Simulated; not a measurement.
# Bi2Ir4O8, PBE: a self-consistent calculation at fixed positions

Program: an electronic-structure code (development build), plane waves with its own PAW datasets. The cell is a known structure type with other elements put in, then strained and with its atoms displaced. It was generated, and needn't be a real material.

## Input

Lengths are in Å, energies in eV and positions fractional. Keys for the starting density, mixing and convergence are left out.

```yaml
crystal:
  lattice:
    - [-0.042815, 4.48717, 4.471062]
    - [4.521137, -0.002243, 4.43049]
    - [4.513321, 4.438782, 0.005573]
  atoms:
    - { symbol: Bi, position: [0.975988, 0.987647, 0.042139] }
    - { symbol: Bi, position: [0.262341, 0.257761, 0.247447] }
    - { symbol: Ir, position: [0.631063, 0.639035, 0.615821] }
    - { symbol: Ir, position: [0.131862, 0.646539, 0.624533] }
    - { symbol: Ir, position: [0.620364, 0.614053, 0.152309] }
    - { symbol: Ir, position: [0.635806, 0.12067, 0.631121] }
    - { symbol: O, position: [0.400641, 0.397239, 0.388878] }
    - { symbol: O, position: [0.45045, 0.883155, 0.839167] }
    - { symbol: O, position: [0.414054, 0.394317, 0.801516] }
    - { symbol: O, position: [0.823976, 0.425964, 0.915799] }
    - { symbol: O, position: [0.887722, 0.372166, 0.364692] }
    - { symbol: O, position: [0.869622, 0.844959, 0.867574] }
    - { symbol: O, position: [0.372881, 0.882186, 0.379944] }
    - { symbol: O, position: [0.8708, 0.842901, 0.43229] }
kpoints:
  mp_grid: { grid: [4, 4, 4], shift: [0.0, 0.5, 0.0] }
magnetization:
  spin_polarized: false
scf:
  occupations: { method: fermi_dirac }
  lower_state_search: "off"
hamiltonian:
  pseudopotentials: { kind: paw }
  xc: pbe
basis:
  ecutwfc: 420
```

## Result

- Free energy: -77055.5515 eV per cell, -5503.9680 eV per atom (its zero depends on the PAW datasets)
- Energy extrapolated to zero smearing: -77055.4633 eV per cell
- Valence electrons: 146
- k-points at the start of the run: 32
- Spin: not polarised

Electrons near each atom are the smooth valence density's integral over a sphere (radii in Å: Bi 1.40, Ir 1.40, O 0.95). The spheres may overlap, only waves up to 11 Å⁻¹ are summed, and the values aren't ionic charges.

| Atom | Electrons |
|---|---|
| Bi 1 | 12.92 |
| Bi 2 | 13.25 |
| Ir 3 | 16.05 |
| Ir 4 | 16.11 |
| Ir 5 | 16.30 |
| Ir 6 | 16.31 |
| O 7 | 5.75 |
| O 8 | 5.70 |
| O 9 | 5.71 |
| O 10 | 5.66 |
| O 11 | 5.73 |
| O 12 | 5.72 |
| O 13 | 5.75 |
| O 14 | 5.83 |

Long-wave Fourier components of the smooth valence density, as its integral over the cell times exp(-iG·r), in electrons:

| h k l | d, Å | Re | Im |
|---|---|---|---|
| 1 0 0 | 5.227 | -12.8 | 15.0 |
| 0 1 0 | 5.164 | -9.96 | 14.0 |
| 1 1 1 | 5.162 | -14.8 | -10.5 |
| 0 0 1 | 5.152 | -13.9 | 6.24 |
| 0 1 1 | 4.538 | -4.53 | -0.79 |
| 1 0 1 | 4.464 | -0.13 | -0.26 |
| 1 1 0 | 4.448 | 0.29 | 3.59 |
| 1 -1 0 | 3.200 | 17.7 | -2.34 |
| 1 0 -1 | 3.189 | 17.7 | 6.72 |
| 2 1 1 | 3.167 | 18.4 | 4.20 |
| 1 1 2 | 3.165 | 17.6 | -5.85 |
| 1 2 1 | 3.164 | 17.5 | -0.06 |
| 0 1 -1 | 3.135 | 17.2 | -4.50 |
| 1 -1 -1 | 2.744 | 16.2 | 18.5 |

This state isn't known to be the ground state.
